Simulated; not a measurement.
# Pt5Sr, a composed functional: a self-consistent calculation at fixed positions

Program: an electronic-structure code (development build), plane waves with its own PAW datasets. The cell is a slab in vacuum. It was generated, and needn't be a real material.

## Input

Lengths are in Å, energies in eV and positions fractional. Keys for the starting density, mixing and convergence are left out.

```yaml
crystal:
  lattice:
    - [5.410781, 0.0, 0.0]
    - [-2.66472, -4.749665, 0.0]
    - [0.0, 0.0, 13.813158]
  atoms:
    - { symbol: Pt, position: [0.978271, 0.493277, 0.079593] }
    - { symbol: Pt, position: [0.474437, 0.489331, 0.082951] }
    - { symbol: Pt, position: [0.503841, 0.998966, 0.077559] }
    - { symbol: Pt, position: [0.639312, 0.335017, 0.235904] }
    - { symbol: Pt, position: [0.347111, 0.678422, 0.232045] }
    - { symbol: Sr, position: [0.99472, 0.013229, 0.238373] }
kpoints:
  mp_grid: { grid: [4, 4, 1], shift: [0.0, 0.5, 0.0] }
magnetization:
  spin_polarized: false
scf:
  occupations: { method: fermi_dirac, width: 0.022 }
  lower_state_search: "off"
hamiltonian:
  pseudopotentials: { kind: paw }
  xc: { exchange: r2scan, correlation: pbe }
basis:
  ecutwfc: 500
```

## Result

- Free energy: -66225.4978 eV per cell, -11037.5830 eV per atom (its zero depends on the PAW datasets)
- Energy extrapolated to zero smearing: -66225.4903 eV per cell
- Valence electrons: 100
- k-points at the start of the run: 8
- Spin: not polarised

Electrons near each atom are the smooth valence density's integral over a sphere (radii in Å: Pt 1.40, Sr 1.40). The spheres may overlap, only waves up to 11 Å⁻¹ are summed, and the values aren't ionic charges.

| Atom | Electrons |
|---|---|
| Pt 1 | 16.91 |
| Pt 2 | 16.99 |
| Pt 3 | 16.92 |
| Pt 4 | 16.93 |
| Pt 5 | 16.96 |
| Sr 6 | 8.05 |

Long-wave Fourier components of the smooth valence density, as its integral over the cell times exp(-iG·r), in electrons:

| h k l | d, Å | Re | Im |
|---|---|---|---|
| 0 0 1 | 13.813 | 50.4 | -69.7 |
| 0 0 2 | 6.907 | -14.0 | -48.9 |
| 0 1 0 | 4.750 | -21.4 | -1.48 |
| 1 0 0 | 4.719 | -25.3 | -0.51 |
| 1 -1 0 | 4.684 | -19.6 | 0.20 |
| 0 0 3 | 4.604 | -7.56 | -8.67 |
| 0 1 1 | 4.492 | -13.6 | 13.1 |
| 0 1 -1 | 4.492 | -12.2 | -15.0 |
| 1 0 1 | 4.465 | -13.9 | 17.2 |
| 1 0 -1 | 4.465 | -12.8 | -17.8 |
| 1 -1 1 | 4.436 | -13.3 | 12.1 |
| 1 -1 -1 | 4.436 | -13.2 | -10.8 |
| 0 1 2 | 3.914 | -0.54 | 12.5 |
| 0 1 -2 | 3.914 | 0.65 | -13.7 |

This state isn't known to be the ground state.
